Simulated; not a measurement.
# Br2Na2O4H8, r2SCAN: a self-consistent calculation at fixed positions

Program: an electronic-structure code (development build), plane waves with its own PAW datasets. The cell is a known structure type with other elements put in, then strained and with its atoms displaced. It was generated, and needn't be a real material.

## Input

Lengths are in Å, energies in eV and positions fractional. Keys for the starting density, mixing and convergence are left out.

```yaml
crystal:
  lattice:
    - [5.947045, 0.124347, 0.075787]
    - [-2.825868, 6.315375, 0.002409]
    - [-1.020765, -3.039379, 6.066951]
  atoms:
    - { symbol: Br, position: [0.142048, 0.882379, 0.234498] }
    - { symbol: Br, position: [0.875529, 0.127721, 0.780333] }
    - { symbol: Na, position: [0.827867, 0.643764, 0.486481] }
    - { symbol: Na, position: [0.186679, 0.351898, 0.525135] }
    - { symbol: O, position: [0.391385, 0.517953, 0.287639] }
    - { symbol: O, position: [0.62946, 0.496737, 0.714115] }
    - { symbol: O, position: [0.218154, 0.719194, 0.714338] }
    - { symbol: O, position: [0.790867, 0.282099, 0.286216] }
    - { symbol: H, position: [0.37735, 0.843227, 0.724715] }
    - { symbol: H, position: [0.612925, 0.158411, 0.27608] }
    - { symbol: H, position: [0.207165, 0.74735, 0.855315] }
    - { symbol: H, position: [0.794733, 0.263598, 0.152278] }
    - { symbol: H, position: [0.281369, 0.391521, 0.161288] }
    - { symbol: H, position: [0.730952, 0.628201, 0.84417] }
    - { symbol: H, position: [0.341002, 0.634201, 0.291065] }
    - { symbol: H, position: [0.651507, 0.379382, 0.718014] }
kpoints:
  mp_grid: { grid: [4, 3, 3], shift: [0.5, 0.0, 0.5] }
magnetization:
  spin_polarized: false
scf:
  occupations: { method: gaussian, width: 0.079 }
  lower_state_search: "off"
hamiltonian:
  pseudopotentials: { kind: paw }
  xc: r2scan
basis:
  ecutwfc: 500
```

## Result

- Free energy: -10973.0895 eV per cell, -685.8181 eV per atom (its zero depends on the PAW datasets)
- Energy extrapolated to zero smearing: -10973.0895 eV per cell
- Valence electrons: 64
- k-points at the start of the run: 18
- Spin: not polarised

Electrons near each atom are the smooth valence density's integral over a sphere (radii in Å: Br 1.40, Na 1.40, O 0.95, H 0.66). The spheres may overlap, only waves up to 11 Å⁻¹ are summed, and the values aren't ionic charges.

| Atom | Electrons |
|---|---|
| Br 1 | 6.09 |
| Br 2 | 6.09 |
| Na 3 | 8.34 |
| Na 4 | 8.29 |
| O 5 | 6.10 |
| O 6 | 6.16 |
| O 7 | 6.06 |
| O 8 | 6.04 |
| H 9 | 1.03 |
| H 10 | 0.86 |
| H 11 | 1.13 |
| H 12 | 1.28 |
| H 13 | 1.24 |
| H 14 | 1.18 |
| H 15 | 1.08 |
| H 16 | 1.31 |

Long-wave Fourier components of the smooth valence density, as its integral over the cell times exp(-iG·r), in electrons:

| h k l | d, Å | Re | Im |
|---|---|---|---|
| 0 0 1 | 6.098 | -18.4 | 0.49 |
| 0 1 0 | 5.725 | -16.6 | 0.25 |
| 0 1 -1 | 5.570 | 16.4 | 0.18 |
| 1 -1 0 | 5.282 | 1.34 | -0.33 |
| 1 0 0 | 5.184 | 6.61 | -0.27 |
| 1 0 -1 | 4.789 | -0.96 | -0.28 |
| 1 -1 1 | 4.150 | -6.92 | 1.27 |
| 1 -1 -1 | 3.852 | -5.31 | 0.27 |
| 1 1 -1 | 3.517 | 8.12 | 0.80 |
| 0 1 1 | 3.480 | 7.61 | -0.72 |
| 1 0 1 | 3.438 | -4.90 | 0.97 |
| 0 1 -2 | 3.376 | -3.14 | -1.19 |
| 1 -2 1 | 3.287 | -10.1 | -1.40 |
| 1 -2 0 | 3.236 | -23.5 | 0.75 |

This state isn't known to be the ground state.
